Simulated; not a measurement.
# Sn2S6Li4, r2SCAN: a self-consistent calculation at fixed positions

Program: an electronic-structure code (development build), plane waves with its own PAW datasets. The cell is a known structure type with other elements put in, at an estimated volume, with no exact symmetry. It was generated, and needn't be a real material.

## Input

Lengths are in Å, energies in eV and positions fractional. Keys for the starting density, mixing and convergence are left out.

```yaml
crystal:
  lattice:
    - [-0.03161978, 6.94394264, 0.08439274]
    - [5.9854344, -3.49941616, -0.04672645]
    - [3.81559786, -0.09546168, -6.35977672]
  atoms:
    - { symbol: Sn, position: [0.18366, 0.509876, 0.824234] }
    - { symbol: Sn, position: [0.305731, 0.465045, 0.343977] }
    - { symbol: S, position: [0.173293, 0.204417, 0.750174] }
    - { symbol: S, position: [0.028031, 0.216743, 0.230076] }
    - { symbol: S, position: [0.534218, 0.86016, 0.694759] }
    - { symbol: S, position: [0.339598, 0.900021, 0.216048] }
    - { symbol: S, position: [0.866201, 0.547415, 0.733774] }
    - { symbol: S, position: [0.717865, 0.55705, 0.236209] }
    - { symbol: Li, position: [0.507546, 0.126541, 0.826531] }
    - { symbol: Li, position: [0.613549, 0.103728, 0.334028] }
    - { symbol: Li, position: [0.795785, 0.756011, 0.901455] }
    - { symbol: Li, position: [0.975128, 0.783605, 0.369683] }
kpoints:
  mp_grid: { grid: [3, 4, 3], shift: [0.5, 0.0, 0.0] }
magnetization:
  spin_polarized: false
scf:
  occupations: { method: fermi_dirac, width: 0.0612 }
  lower_state_search: "off"
hamiltonian:
  pseudopotentials: { kind: paw }
  xc: r2scan
basis:
  ecutwfc: 500
```

## Result

- Free energy: -18343.7850 eV per cell, -1528.6488 eV per atom (its zero depends on the PAW datasets)
- Energy extrapolated to zero smearing: -18343.7850 eV per cell
- Valence electrons: 76
- k-points at the start of the run: 19
- Spin: not polarised

Electrons near each atom are the smooth valence density's integral over a sphere (radii in Å: Sn 1.40, S 1.32, Li 1.40). The spheres may overlap, only waves up to 11 Å⁻¹ are summed, and the values aren't ionic charges.

| Atom | Electrons |
|---|---|
| Sn 1 | 12.48 |
| Sn 2 | 12.17 |
| S 3 | 5.36 |
| S 4 | 5.41 |
| S 5 | 5.53 |
| S 6 | 5.31 |
| S 7 | 5.37 |
| S 8 | 5.30 |
| Li 9 | 2.66 |
| Li 10 | 3.05 |
| Li 11 | 3.01 |
| Li 12 | 3.08 |

Long-wave Fourier components of the smooth valence density, as its integral over the cell times exp(-iG·r), in electrons:

| h k l | d, Å | Re | Im |
|---|---|---|---|
| 0 0 1 | 6.356 | -1.15 | 0.23 |
| 1 0 0 | 5.758 | 1.39 | -16.6 |
| 1 -1 0 | 5.732 | 0.15 | 14.8 |
| 0 1 1 | 5.655 | -1.96 | -1.37 |
| 0 1 0 | 5.117 | -17.6 | 0.39 |
| 1 -1 -1 | 5.114 | -0.70 | 6.01 |
| 1 0 1 | 4.988 | 4.17 | 6.05 |
| 1 0 -1 | 3.789 | 3.18 | -3.49 |
| 1 -1 1 | 3.723 | -5.15 | -7.90 |
| 0 1 2 | 3.679 | 9.92 | -11.5 |
| 2 -1 0 | 3.471 | 25.1 | -0.79 |
| 1 -2 -1 | 3.466 | 7.57 | -24.2 |
| 1 1 1 | 3.437 | -5.37 | -15.9 |
| 0 1 -1 | 3.251 | 2.30 | 2.22 |

This state isn't known to be the ground state.
